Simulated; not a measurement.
# Sb2Eu2Mn2F, r2SCAN: a self-consistent calculation at fixed positions

Program: an electronic-structure code (development build), plane waves with its own PAW datasets. The cell is a crystal's, with a point defect. It was generated, and needn't be a real material.

## Input

Lengths are in Å, energies in eV and positions fractional. Keys for the starting density, mixing and convergence are left out.

```yaml
crystal:
  lattice:
    - [4.321464, 0.015974, -0.004866]
    - [0.015974, 4.273595, -0.029525]
    - [-0.010648, -0.064607, 9.428915]
  atoms:
    - { symbol: Sb, position: [0.009478, 0.522161, 0.320301] }
    - { symbol: Sb, position: [0.52618, 0.990582, 0.681873] }
    - { symbol: Eu, position: [0.460037, 0.99832, 0.136624] }
    - { symbol: Eu, position: [0.014329, 0.52864, 0.865243] }
    - { symbol: Mn, position: [0.99223, 0.026662, 0.50576] }
    - { symbol: Mn, position: [0.529132, 0.51946, 0.502301] }
    - { symbol: F, position: [0.964729, 0.989784, 0.990775] }
kpoints:
  mp_grid: { grid: [4, 4, 2], shift: [0.0, 0.0, 0.5] }
magnetization:
  spin_polarized: false
scf:
  occupations: { method: fermi_dirac }
  lower_state_search: standard
hamiltonian:
  pseudopotentials: { kind: paw }
  xc: r2scan
basis:
  ecutwfc: 500
```

## Result

- Free energy: -39163.0114 eV per cell, -5594.7159 eV per atom (its zero depends on the PAW datasets)
- Energy extrapolated to zero smearing: -39162.7425 eV per cell
- Valence electrons: 101
- k-points at the start of the run: 16
- Spin: not polarised

Electrons near each atom are the smooth valence density's integral over a sphere (radii in Å: Sb 1.40, Eu 1.40, Mn 1.40, F 0.96). The spheres may overlap, only waves up to 11 Å⁻¹ are summed, and the values aren't ionic charges.

| Atom | Electrons |
|---|---|
| Sb 1 | 13.19 |
| Sb 2 | 13.22 |
| Eu 3 | 14.63 |
| Eu 4 | 14.66 |
| Mn 5 | 14.20 |
| Mn 6 | 14.21 |
| F 7 | 6.74 |

Long-wave Fourier components of the smooth valence density, as its integral over the cell times exp(-iG·r), in electrons:

| h k l | d, Å | Re | Im |
|---|---|---|---|
| 0 0 1 | 9.428 | -13.1 | 1.09 |
| 0 0 2 | 4.714 | 13.1 | -0.30 |
| 1 0 0 | 4.321 | 6.61 | 1.21 |
| 0 1 0 | 4.273 | 6.26 | 4.45 |
| 1 0 -1 | 3.932 | 9.52 | -3.04 |
| 1 0 1 | 3.925 | 1.98 | -6.00 |
| 0 1 -1 | 3.912 | 6.81 | -1.06 |
| 0 1 1 | 3.872 | 5.42 | 4.06 |
| 1 0 -2 | 3.189 | 5.95 | -30.4 |
| 0 1 -2 | 3.188 | 7.35 | 32.3 |
| 1 0 2 | 3.182 | 5.77 | 37.5 |
| 0 1 2 | 3.145 | 2.53 | -34.9 |
| 0 0 3 | 3.143 | -14.7 | 2.53 |
| 1 1 0 | 3.050 | -10.9 | -0.02 |

This state isn't known to be the ground state.
